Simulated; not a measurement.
# N4W3, a composed functional: a self-consistent calculation at fixed positions

Program: an electronic-structure code (development build), plane waves with its own PAW datasets. The cell is disordered. It was generated, and needn't be a real material.

## Input

Lengths are in Å, energies in eV and positions fractional. Keys for the starting density, mixing and convergence are left out.

```yaml
crystal:
  lattice:
    - [4.255095, -0.42506, 0.141586]
    - [-0.096822, 4.058911, -0.266563]
    - [-0.040747, 0.236579, 4.364571]
  atoms:
    - { symbol: "N", position: [0.750139, 0.905261, 0.732007] }
    - { symbol: "N", position: [0.438365, 0.232335, 0.588363] }
    - { symbol: "N", position: [0.625204, 0.514428, 0.810702] }
    - { symbol: "N", position: [0.940821, 0.204919, 0.344006] }
    - { symbol: W, position: [0.135426, 0.592113, 0.758544] }
    - { symbol: W, position: [0.377189, 0.127591, 0.100185] }
    - { symbol: W, position: [0.768098, 0.681411, 0.269667] }
kpoints:
  mp_grid: { grid: [4, 5, 4], shift: [0.0, 0.0, 0.5] }
magnetization:
  spin_polarized: false
scf:
  occupations: { method: fermi_dirac, width: 0.0188 }
  lower_state_search: "off"
hamiltonian:
  pseudopotentials: { kind: paw }
  xc: { exchange: rpw86, correlation: pbe }
basis:
  ecutwfc: 420
```

## Result

- Free energy: -32918.4373 eV per cell, -4702.6339 eV per atom (its zero depends on the PAW datasets)
- Energy extrapolated to zero smearing: -32918.4351 eV per cell
- Valence electrons: 62
- k-points at the start of the run: 40
- Spin: not polarised

Electrons near each atom are the smooth valence density's integral over a sphere (radii in Å: N 1.02, W 1.40). The spheres may overlap, only waves up to 11 Å⁻¹ are summed, and the values aren't ionic charges.

| Atom | Electrons |
|---|---|
| N 1 | 4.83 |
| N 2 | 4.90 |
| N 3 | 5.18 |
| N 4 | 4.83 |
| W 5 | 12.68 |
| W 6 | 12.63 |
| W 7 | 12.66 |

Long-wave Fourier components of the smooth valence density, as its integral over the cell times exp(-iG·r), in electrons:

| h k l | d, Å | Re | Im |
|---|---|---|---|
| 0 0 1 | 4.370 | 2.73 | 0.65 |
| 1 0 0 | 4.245 | -2.08 | 2.22 |
| 0 1 0 | 4.037 | -4.33 | 1.83 |
| 1 -1 0 | 3.126 | 4.15 | -8.66 |
| 1 0 1 | 3.071 | 1.92 | -3.79 |
| 1 0 -1 | 3.019 | -10.0 | -5.31 |
| 0 1 -1 | 2.979 | 5.13 | 6.55 |
| 0 1 1 | 2.952 | -1.78 | -6.97 |
| 1 1 0 | 2.758 | -13.2 | 5.20 |
| 1 -1 1 | 2.567 | -5.77 | -11.1 |
| 1 -1 -1 | 2.519 | 4.01 | 1.86 |
| 1 1 1 | 2.338 | -12.4 | 4.06 |
| 1 1 -1 | 2.327 | 7.24 | -6.50 |
| 0 0 2 | 2.185 | -11.4 | -1.60 |

This state isn't known to be the ground state.
